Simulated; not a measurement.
# NbPd3, revPBE: a self-consistent calculation at fixed positions

Program: an electronic-structure code (development build), plane waves with its own PAW datasets. The cell is a slab in vacuum. It was generated, and needn't be a real material.

## Input

Lengths are in Å, energies in eV and positions fractional. Keys for the starting density, mixing and convergence are left out.

```yaml
crystal:
  lattice:
    - [4.840211, 0.0, 0.0]
    - [1.654439, -3.573018, 0.0]
    - [0.0, 0.0, 19.77169007]
  atoms:
    - { symbol: Nb, position: [0.138623, 0.947338, 0.47785262], spin: 1.0 }
    - { symbol: Pd, position: [0.558261, 0.226504, 0.42990761], spin: -1.0 }
    - { symbol: Pd, position: [0.760423, 0.631813, 0.52391096], spin: -1.0 }
    - { symbol: Pd, position: [0.354304, 0.340956, 0.57009239], spin: -1.0 }
kpoints:
  mp_grid: { grid: [4, 5, 1], shift: [0.5, 0.5, 0.0] }
magnetization:
  spin_polarized: true
scf:
  occupations: { method: fermi_dirac, width: 0.0329 }
hamiltonian:
  pseudopotentials: { kind: paw }
  xc: revpbe
efield:
  axis: 3
  dipole_correction: true
basis:
  ecutwfc: 420
```

## Result

- Free energy: -25489.5906 eV per cell, -6372.3977 eV per atom (its zero depends on the PAW datasets)
- Energy extrapolated to zero smearing: -25489.5820 eV per cell
- Valence electrons: 67
- k-points at the start of the run: 10
- Spin: collinear
- Total spin moment of the cell: about -1.4 μB

Electrons near each atom are the smooth valence density's integral over a sphere (radii in Å: Nb 1.40, Pd 1.40). The spheres may overlap, only waves up to 11 Å⁻¹ are summed, and the values aren't ionic charges. The spin moments are the program's own, from other spheres that don't overlap.

| Atom | Electrons | Spin moment, μB |
|---|---|---|
| Nb 1 | 11.03 | -0.63 |
| Pd 2 | 17.15 | -0.04 |
| Pd 3 | 17.26 | -0.04 |
| Pd 4 | 17.11 | -0.06 |

Long-wave Fourier components of the smooth valence density, as its integral over the cell times exp(-iG·r), in electrons:

| h k l | d, Å | Re | Im |
|---|---|---|---|
| 0 0 1 | 19.772 | -62.4 | 0.90 |
| 0 0 2 | 9.886 | 50.0 | -1.80 |
| 0 0 3 | 6.591 | -32.9 | 2.67 |
| 0 0 4 | 4.943 | 15.3 | -3.42 |
| 1 0 0 | 4.392 | -15.5 | 1.21 |
| 1 0 1 | 4.288 | 17.3 | -0.32 |
| 1 0 -1 | 4.288 | 9.37 | -3.11 |
| 1 0 2 | 4.014 | -14.0 | 0.71 |
| 1 0 -2 | 4.014 | -1.04 | 5.41 |
| 0 0 5 | 3.954 | -0.59 | 3.98 |
| 1 0 3 | 3.655 | 6.29 | -2.24 |
| 1 0 -3 | 3.655 | -6.98 | -7.39 |
| 1 1 0 | 3.613 | -5.09 | 12.9 |
| 0 1 0 | 3.573 | -6.62 | -11.7 |

This state isn't known to be the ground state.
